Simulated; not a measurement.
# NbIr3, r2SCAN: a self-consistent calculation at fixed positions

Program: an electronic-structure code (development build), plane waves with its own PAW datasets. The cell is a known structure type with other elements put in, at an estimated volume. It was generated, and needn't be a real material.

## Input

Lengths are in Å, energies in eV and positions fractional. Keys for the starting density, mixing and convergence are left out.

```yaml
crystal:
  lattice:
    - [0.0, 3.90438, 0.0]
    - [3.90438, 0.0, 0.0]
    - [1.95219, 1.95219, -3.966028]
  atoms:
    - { symbol: Nb, position: [0.0, 0.0, 0.0] }
    - { symbol: Ir, position: [0.75, 0.25, 0.5] }
    - { symbol: Ir, position: [0.25, 0.75, 0.5] }
    - { symbol: Ir, position: [0.5, 0.5, 0.0] }
kpoints:
  mp_grid: { grid: [5, 5, 5], shift: [0.0, 0.0, 0.0] }
magnetization:
  spin_polarized: false
scf:
  occupations: { method: fermi_dirac }
  lower_state_search: "off"
hamiltonian:
  pseudopotentials: { kind: paw }
  xc: r2scan
basis:
  ecutwfc: 500
```

## Result

- Free energy: -40411.8939 eV per cell, -10102.9735 eV per atom (its zero depends on the PAW datasets)
- Energy extrapolated to zero smearing: -40411.8340 eV per cell
- Valence electrons: 64
- k-points at the start of the run: 18
- Spin: not polarised

Electrons near each atom are the smooth valence density's integral over a sphere (radii in Å: Nb 1.40, Ir 1.40). The spheres may overlap, only waves up to 11 Å⁻¹ are summed, and the values aren't ionic charges.

| Atom | Electrons |
|---|---|
| Nb 1 | 11.50 |
| Ir 2 | 16.18 |
| Ir 3 | 16.18 |
| Ir 4 | 16.15 |

Long-wave Fourier components of the smooth valence density, as the integral over the cell of the density times exp(-iG·r), in electrons:

| h k l | d, Å | Re | Im |
|---|---|---|---|
| 0 0 1 | 3.966 | -3.72 | 0.00 |
| 0 1 0 | 3.503 | -3.48 | 0.00 |
| 0 1 1 | 3.503 | -3.48 | 0.00 |
| 1 0 0 | 3.503 | -3.48 | 0.00 |
| 1 0 1 | 3.503 | -3.48 | 0.00 |
| 1 1 1 | 2.761 | -3.01 | 0.00 |
| 1 -1 0 | 2.761 | -3.01 | 0.00 |
| 1 1 0 | 2.266 | 25.5 | 0.00 |
| 1 1 2 | 2.266 | 25.5 | 0.00 |
| 1 -1 1 | 2.266 | 25.5 | 0.00 |
| 1 -1 -1 | 2.266 | 25.5 | 0.00 |
| 0 1 2 | 2.189 | -2.36 | 0.00 |
| 0 1 -1 | 2.189 | -2.36 | 0.00 |
| 1 0 2 | 2.189 | -2.36 | 0.00 |

This state isn't known to be the ground state.
